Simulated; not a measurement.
# Nd2Co2SiC, PBE: a self-consistent calculation at fixed positions

Program: an electronic-structure code (development build), plane waves with its own PAW datasets. The cell is strained, with displaced atoms. It was generated, and needn't be a real material.

## Input

Lengths are in Å, energies in eV and positions fractional. Keys for the starting density, mixing and convergence are left out.

```yaml
crystal:
  lattice:
    - [-1.920952, 3.01622, 4.463895]
    - [3.737584, -0.093524, 0.017404]
    - [1.77768, 3.155607, -4.62332]
  atoms:
    - { symbol: Nd, position: [0.299941, 0.831913, 0.651851] }
    - { symbol: Nd, position: [0.646474, 0.14584, 0.315505] }
    - { symbol: Co, position: [0.766522, 0.486281, 0.821391] }
    - { symbol: Co, position: [0.242335, 0.55726, 0.199213] }
    - { symbol: Si, position: [0.96424, 0.962497, 0.971873] }
    - { symbol: C, position: [0.507526, 0.519589, 0.476079] }
kpoints:
  mp_grid: { grid: [4, 5, 4], shift: [0.5, 0.5, 0.0] }
magnetization:
  spin_polarized: false
scf:
  occupations: { method: fermi_dirac }
  lower_state_search: "off"
hamiltonian:
  pseudopotentials: { kind: paw }
  xc: pbe
basis:
  ecutwfc: 420
```

## Result

- Free energy: -25799.2750 eV per cell, -4299.8792 eV per atom (its zero depends on the PAW datasets)
- Energy extrapolated to zero smearing: -25798.7359 eV per cell
- Valence electrons: 70
- k-points at the start of the run: 40
- Spin: not polarised

Electrons near each atom are the smooth valence density's integral over a sphere (radii in Å: Nd 1.40, Co 1.39, Si 1.40, C 1.06). The spheres may overlap, only waves up to 11 Å⁻¹ are summed, and the values aren't ionic charges.

| Atom | Electrons |
|---|---|
| Nd 1 | 11.61 |
| Nd 2 | 11.80 |
| Co 3 | 17.32 |
| Co 4 | 17.48 |
| Si 5 | 3.91 |
| C 6 | 4.18 |

Long-wave Fourier components of the smooth valence density, as its integral over the cell times exp(-iG·r), in electrons:

| h k l | d, Å | Re | Im |
|---|---|---|---|
| 0 0 1 | 5.226 | 0.40 | -1.85 |
| 1 0 0 | 4.984 | -8.03 | -0.88 |
| 1 0 -1 | 4.548 | 23.3 | -0.20 |
| 0 1 0 | 3.463 | -18.8 | 4.95 |
| 1 -1 -1 | 3.446 | -21.5 | -4.85 |
| 1 -1 0 | 3.263 | -18.1 | -2.11 |
| 0 1 1 | 3.128 | -14.0 | -0.94 |
| 1 0 1 | 3.080 | -6.27 | 6.57 |
| 1 0 -2 | 2.777 | 25.8 | 1.84 |
| 0 1 -1 | 2.694 | -5.62 | 0.30 |
| 2 0 -1 | 2.667 | 4.00 | 3.23 |
| 0 0 2 | 2.613 | -19.6 | 1.97 |
| 2 -1 -1 | 2.611 | 9.55 | 0.87 |
| 1 -1 -2 | 2.601 | -1.26 | -3.91 |

This state isn't known to be the ground state.
